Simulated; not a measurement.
# Mn2Sb2Zn, a composed functional: a self-consistent calculation at fixed positions

Program: an electronic-structure code (development build), plane waves with its own PAW datasets. The cell is a known structure type with other elements put in, then strained and with its atoms displaced. It was generated, and needn't be a real material.

## Input

Lengths are in Å, energies in eV and positions fractional. Keys for the starting density, mixing and convergence are left out.

```yaml
crystal:
  lattice:
    - [4.29141, 0.01354, -0.052392]
    - [-2.133979, 3.819531, 0.130653]
    - [-0.084001, 0.193386, 6.986039]
  atoms:
    - { symbol: Mn, position: [0.30736, 0.637458, 0.368596] }
    - { symbol: Mn, position: [0.662867, 0.349428, 0.653061] }
    - { symbol: Sb, position: [0.349708, 0.663505, 0.740663] }
    - { symbol: Sb, position: [0.677473, 0.362233, 0.242732] }
    - { symbol: Zn, position: [0.033491, 0.993278, 0.990116] }
kpoints:
  mp_grid: { grid: [5, 5, 3], shift: [0.5, 0.0, 0.0] }
magnetization:
  spin_polarized: false
scf:
  occupations: { method: fermi_dirac, width: 0.0159 }
  lower_state_search: "off"
hamiltonian:
  pseudopotentials: { kind: paw }
  xc: { exchange: { rpw86: 0.12, b88: 0.88 }, correlation: lyp }
basis:
  ecutwfc: 420
```

## Result

- Free energy: -24153.3723 eV per cell, -4830.6745 eV per atom (its zero depends on the PAW datasets)
- Energy extrapolated to zero smearing: -24153.3670 eV per cell
- Valence electrons: 72
- k-points at the start of the run: 38
- Spin: not polarised

Electrons near each atom are the smooth valence density's integral over a sphere (radii in Å: Mn 1.40, Sb 1.40, Zn 1.40). The spheres may overlap, only waves up to 11 Å⁻¹ are summed, and the values aren't ionic charges.

| Atom | Electrons |
|---|---|
| Mn 1 | 14.36 |
| Mn 2 | 14.37 |
| Sb 3 | 13.31 |
| Sb 4 | 13.20 |
| Zn 5 | 10.95 |

Long-wave Fourier components of the smooth valence density, as its integral over the cell times exp(-iG·r), in electrons:

| h k l | d, Å | Re | Im |
|---|---|---|---|
| 0 0 1 | 6.977 | -6.53 | 1.86 |
| 0 1 0 | 3.822 | -17.5 | 0.80 |
| 1 0 0 | 3.753 | -11.8 | -2.01 |
| 1 -1 0 | 3.730 | -9.31 | -2.83 |
| 0 0 2 | 3.488 | -15.6 | -0.30 |
| 0 1 1 | 3.433 | 15.5 | 0.79 |
| 1 -1 -1 | 3.357 | 16.8 | -4.93 |
| 1 0 1 | 3.313 | 15.9 | -2.12 |
| 1 0 -1 | 3.297 | 13.5 | 3.34 |
| 0 1 -1 | 3.277 | 19.3 | -2.78 |
| 1 -1 1 | 3.225 | 12.5 | -2.82 |
| 0 1 2 | 2.650 | 5.15 | 2.69 |
| 1 -1 -2 | 2.611 | 31.2 | -0.05 |
| 1 0 2 | 2.562 | 33.5 | -1.26 |

This state isn't known to be the ground state.
